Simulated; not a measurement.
# Pt3Nb, PBE with spin-orbit coupling: a self-consistent calculation at fixed positions

Program: an electronic-structure code (development build), plane waves with its own PAW datasets. The cell is a known structure type with other elements put in, then strained and with its atoms displaced. It was generated, and needn't be a real material.

## Input

Lengths are in Å, energies in eV and positions fractional. Keys for the starting density, mixing and convergence are left out.

```yaml
crystal:
  lattice:
    - [4.043276, -0.047288, 0.006278]
    - [-0.047288, 3.981789, -0.097072]
    - [0.006278, -0.097072, 4.072028]
  atoms:
    - { symbol: Pt, position: [0.063728, 0.490535, 0.478455] }
    - { symbol: Pt, position: [0.487629, 0.022745, 0.413913] }
    - { symbol: Pt, position: [0.483824, 0.508996, 0.959546] }
    - { symbol: Nb, position: [0.996693, 0.024507, 0.071955], spin: 1, spin_axis: [0.00154, -0.02383, 0.99971] }
kpoints:
  mp_grid: { grid: [5, 5, 5], shift: [0.0, 0.0, 0.5] }
magnetization:
  noncollinear: true
  spin_orbit: true
scf:
  occupations: { method: fermi_dirac }
hamiltonian:
  pseudopotentials: { kind: paw_fr }
  xc: pbe
basis:
  ecutwfc: 420
```

## Result

- Free energy: -42226.7046 eV per cell, -10556.6762 eV per atom (its zero depends on the PAW datasets)
- Energy extrapolated to zero smearing: -42226.6419 eV per cell
- Valence electrons: 67
- k-points at the start of the run: 125
- Spin: spinor wavefunctions, with every site's spin moment under 0.01 μB

Electrons near each atom are the smooth valence density's integral over a sphere (radii in Å: Pt 1.40, Nb 1.40). The spheres may overlap, only waves up to 11 Å⁻¹ are summed, and the values aren't ionic charges.

| Atom | Electrons |
|---|---|
| Pt 1 | 17.23 |
| Pt 2 | 17.30 |
| Pt 3 | 17.11 |
| Nb 4 | 11.63 |

Long-wave Fourier components of the smooth valence density, as the integral over the cell of the density times exp(-iG·r), in electrons:

| h k l | d, Å | Re | Im |
|---|---|---|---|
| 0 0 1 | 4.068 | -3.89 | -9.31 |
| 1 0 0 | 4.042 | -5.61 | -7.47 |
| 0 1 0 | 3.978 | -4.84 | -3.29 |
| 0 1 -1 | 2.915 | -1.44 | 11.1 |
| 1 0 1 | 2.871 | -5.53 | 2.36 |
| 1 -1 0 | 2.869 | -2.87 | 5.09 |
| 1 0 -1 | 2.864 | -4.24 | 5.16 |
| 1 1 0 | 2.803 | -3.39 | 3.61 |
| 0 1 1 | 2.778 | -4.21 | -7.50 |
| 1 -1 1 | 2.386 | 26.3 | 5.06 |
| 1 1 -1 | 2.344 | 26.4 | -8.50 |
| 1 -1 -1 | 2.306 | 25.8 | -4.96 |
| 1 1 1 | 2.274 | 25.8 | 1.75 |
| 0 0 2 | 2.034 | 17.3 | 7.71 |

This state isn't known to be the ground state.
